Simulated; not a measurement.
# O10Sr2CsTa3, a composed functional: a self-consistent calculation at fixed positions

Program: an electronic-structure code (development build), plane waves with its own PAW datasets. The cell matches entry 1526809 of the Crystallography Open Database, at 1.000 times its volume per atom.

## Input

Lengths are in Å, energies in eV and positions fractional. Keys for the starting density, mixing and convergence are left out.

```yaml
crystal:
  lattice:
    - [3.899, 0.0, 0.0]
    - [0.0, 3.899, 0.0]
    - [0.0, 0.0, 15.5359]
  atoms:
    - { symbol: O, position: [0.0, 0.5, 0.257] }
    - { symbol: O, position: [0.5, 0.0, 0.257] }
    - { symbol: O, position: [0.0, 0.5, 0.743] }
    - { symbol: O, position: [0.5, 0.0, 0.743] }
    - { symbol: Sr, position: [0.5, 0.5, 0.1442] }
    - { symbol: Sr, position: [0.5, 0.5, 0.8558] }
    - { symbol: O, position: [0.0, 0.0, 0.396] }
    - { symbol: O, position: [0.0, 0.0, 0.604] }
    - { symbol: Cs, position: [0.5, 0.5, 0.5] }
    - { symbol: Ta, position: [0.0, 0.0, 0.2832] }
    - { symbol: Ta, position: [0.0, 0.0, 0.7168] }
    - { symbol: O, position: [0.0, 0.0, 0.128] }
    - { symbol: O, position: [0.0, 0.0, 0.872] }
    - { symbol: O, position: [0.0, 0.5, 0.0] }
    - { symbol: O, position: [0.5, 0.0, 0.0] }
    - { symbol: Ta, position: [0.0, 0.0, 0.0] }
kpoints:
  mp_grid: { grid: [5, 5, 2], shift: [0.5, 0.5, 0.0] }
magnetization:
  spin_polarized: false
scf:
  occupations: { method: methfessel_paxton, width: 0.0313 }
  lower_state_search: "off"
hamiltonian:
  pseudopotentials: { kind: paw }
  xc: { exchange: { pbe: 0.25, rpbe: 0.75 }, correlation: lyp }
basis:
  ecutwfc: 420
```

## Result

- Free energy: -48276.4778 eV per cell, -3017.2799 eV per atom (its zero depends on the PAW datasets)
- Energy extrapolated to zero smearing: -48276.4778 eV per cell
- Valence electrons: 128
- k-points at the start of the run: 12
- Spin: not polarised

Electrons near each atom are the smooth valence density's integral over a sphere (radii in Å: O 0.95, Sr 1.40, Cs 1.40, Ta 1.40). The spheres may overlap, only waves up to 11 Å⁻¹ are summed, and the values aren't ionic charges.

| Atom | Electrons |
|---|---|
| O 1 | 5.83 |
| O 2 | 5.83 |
| O 3 | 5.83 |
| O 4 | 5.83 |
| Sr 5 | 8.06 |
| Sr 6 | 8.06 |
| O 7 | 5.78 |
| O 8 | 5.78 |
| Cs 9 | 6.70 |
| Ta 10 | 12.15 |
| Ta 11 | 12.15 |
| O 12 | 5.75 |
| O 13 | 5.75 |
| O 14 | 5.87 |
| O 15 | 5.87 |
| Ta 16 | 12.12 |

Long-wave Fourier components of the smooth valence density, as its integral over the cell times exp(-iG·r), in electrons:

| h k l | d, Å | Re | Im |
|---|---|---|---|
| 0 0 1 | 15.536 | 20.3 | 0.00 |
| 0 0 2 | 7.768 | -15.1 | 0.00 |
| 0 0 3 | 5.179 | 11.8 | 0.00 |
| 0 1 0 | 3.899 | 28.8 | 0.00 |
| 1 0 0 | 3.899 | 28.8 | 0.00 |
| 0 0 4 | 3.884 | 24.3 | 0.00 |
| 0 1 1 | 3.782 | 0.80 | 0.00 |
| 0 1 -1 | 3.782 | 0.80 | 0.00 |
| 1 0 1 | 3.782 | 0.80 | 0.00 |
| 1 0 -1 | 3.782 | 0.80 | 0.00 |
| 0 1 2 | 3.485 | -5.20 | 0.00 |
| 0 1 -2 | 3.485 | -5.20 | 0.00 |
| 1 0 2 | 3.485 | -5.20 | 0.00 |
| 1 0 -2 | 3.485 | -5.20 | 0.00 |

This state isn't known to be the ground state.
